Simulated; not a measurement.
# Sn2LaNi2, PBE +U: a self-consistent calculation at fixed positions

Program: an electronic-structure code (development build), plane waves with its own PAW datasets. The cell is disordered. It was generated, and needn't be a real material.

## Input

Lengths are in Å, energies in eV and positions fractional. Keys for the starting density, mixing and convergence are left out.

```yaml
crystal:
  lattice:
    - [4.527996, -0.452611, -0.61906]
    - [0.391953, 5.13869, 1.275488]
    - [-0.390159, -0.193444, 4.525576]
  atoms:
    - { symbol: Sn, position: [0.038415, 0.905, 0.487515] }
    - { symbol: Sn, position: [0.879873, 0.134454, 0.901804] }
    - { symbol: La, position: [0.365795, 0.429103, 0.436327] }
    - { symbol: Ni, position: [0.419712, 0.985621, 0.133879] }
    - { symbol: Ni, position: [0.785087, 0.58306, 0.010354] }
kpoints:
  mp_grid: { grid: [4, 4, 4], shift: [0.0, 0.5, 0.5] }
magnetization:
  spin_polarized: false
scf:
  occupations: { method: methfessel_paxton, width: 0.1971 }
hamiltonian:
  pseudopotentials: { kind: paw }
  xc: pbe
  hubbard:
    projectors: all-electron-ortho-atomic
    sites: [{ species: Ni, l: d, u_eff: 1.96 }]
basis:
  ecutwfc: 420
```

## Result

- Free energy: -29976.0014 eV per cell, -5995.2003 eV per atom (its zero depends on the PAW datasets)
- Energy extrapolated to zero smearing: -29976.0013 eV per cell
- Valence electrons: 75
- k-points at the start of the run: 32
- Spin: not polarised

Electrons near each atom are the smooth valence density's integral over a sphere (radii in Å: Sn 1.40, La 1.40, Ni 1.38). The spheres may overlap, only waves up to 11 Å⁻¹ are summed, and the values aren't ionic charges.

| Atom | Electrons |
|---|---|
| Sn 1 | 12.47 |
| Sn 2 | 12.56 |
| La 3 | 8.29 |
| Ni 4 | 17.61 |
| Ni 5 | 17.43 |

Eigenvalues of the Hubbard occupation matrices (for one spin):

- Ni 4 3d: 0.85 0.89 0.91 0.93 0.94
- Ni 5 3d: 0.87 0.91 0.91 0.92 0.93

Long-wave Fourier components of the smooth valence density, as its integral over the cell times exp(-iG·r), in electrons:

| h k l | d, Å | Re | Im |
|---|---|---|---|
| 0 1 0 | 5.210 | 12.2 | 4.23 |
| 1 0 0 | 4.485 | 3.30 | 7.53 |
| 0 0 1 | 4.364 | 18.2 | -9.97 |
| 0 1 1 | 3.698 | 3.91 | -6.01 |
| 1 0 -1 | 3.515 | 3.96 | 6.54 |
| 1 -1 0 | 3.424 | 1.25 | -15.5 |
| 1 1 0 | 3.375 | -3.06 | -11.8 |
| 1 -1 -1 | 3.157 | -4.10 | -12.5 |
| 0 1 -1 | 3.078 | -6.36 | 4.90 |
| 1 0 1 | 2.846 | -13.8 | 29.5 |
| 1 1 -1 | 2.719 | -13.4 | -32.4 |
| 1 1 1 | 2.623 | -21.5 | -8.14 |
| 0 2 0 | 2.605 | 22.5 | -6.83 |
| 0 2 1 | 2.444 | 15.5 | -33.1 |

This state isn't known to be the ground state.
